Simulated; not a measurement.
# Pb2In2O4Br2, a composed functional: a self-consistent calculation at fixed positions

Program: an electronic-structure code (development build), plane waves with its own PAW datasets. The cell is a known structure type with other elements put in, then strained and with its atoms displaced. It was generated, and needn't be a real material.

## Input

Lengths are in Å, energies in eV and positions fractional. Keys for the starting density, mixing and convergence are left out.

```yaml
crystal:
  lattice:
    - [5.652421, 0.040238, -0.032465]
    - [2.782242, -6.250833, -0.01588]
    - [0.031567, 0.000313, -5.540899]
  atoms:
    - { symbol: Pb, position: [0.381164, 0.240881, 0.750163] }
    - { symbol: Pb, position: [0.63335, 0.754692, 0.254428] }
    - { symbol: In, position: [0.07698, 0.843887, 0.734322] }
    - { symbol: In, position: [0.919182, 0.156838, 0.242794] }
    - { symbol: O, position: [0.214246, 0.999292, 0.997909] }
    - { symbol: O, position: [0.782242, 0.998835, 0.487489] }
    - { symbol: O, position: [0.779281, 0.998048, 0.009707] }
    - { symbol: O, position: [0.219594, 0.994616, 0.499031] }
    - { symbol: Br, position: [0.735064, 0.50666, 0.750008] }
    - { symbol: Br, position: [0.23569, 0.49583, 0.262391] }
kpoints:
  mp_grid: { grid: [4, 3, 3], shift: [0.0, 0.5, 0.0] }
magnetization:
  spin_polarized: false
scf:
  occupations: { method: fermi_dirac }
  lower_state_search: "off"
hamiltonian:
  pseudopotentials: { kind: paw }
  xc: { exchange: r2scan, correlation: pbe }
basis:
  ecutwfc: 500
```

## Result

- Free energy: -42921.1655 eV per cell, -4292.1165 eV per atom (its zero depends on the PAW datasets)
- Energy extrapolated to zero smearing: -42921.1609 eV per cell
- Valence electrons: 92
- k-points at the start of the run: 19
- Spin: not polarised

Electrons near each atom are the smooth valence density's integral over a sphere (radii in Å: Pb 1.40, In 1.40, O 0.95, Br 1.40). The spheres may overlap, only waves up to 11 Å⁻¹ are summed, and the values aren't ionic charges.

| Atom | Electrons |
|---|---|
| Pb 1 | 11.74 |
| Pb 2 | 11.76 |
| In 3 | 11.53 |
| In 4 | 11.59 |
| O 5 | 5.67 |
| O 6 | 5.70 |
| O 7 | 5.68 |
| O 8 | 5.70 |
| Br 9 | 6.11 |
| Br 10 | 6.11 |

Long-wave Fourier components of the smooth valence density, as its integral over the cell times exp(-iG·r), in electrons:

| h k l | d, Å | Re | Im |
|---|---|---|---|
| 0 1 0 | 6.271 | 24.9 | 0.41 |
| 0 0 1 | 5.541 | -1.26 | -0.78 |
| 1 0 0 | 5.180 | 7.31 | 0.91 |
| 1 1 0 | 5.126 | 6.32 | 0.71 |
| 0 1 1 | 4.152 | 3.76 | -1.93 |
| 0 1 -1 | 4.152 | -3.58 | -1.09 |
| 1 0 1 | 3.804 | 13.7 | -0.61 |
| 1 1 1 | 3.782 | -11.8 | 0.12 |
| 1 0 -1 | 3.764 | -14.1 | 2.17 |
| 1 1 -1 | 3.743 | 11.2 | -1.53 |
| 1 -1 0 | 3.384 | 17.1 | -0.65 |
| 1 2 0 | 3.338 | 16.8 | 0.03 |
| 0 2 0 | 3.135 | 3.61 | 0.04 |
| 1 -1 1 | 2.897 | 30.9 | 0.77 |

This state isn't known to be the ground state.
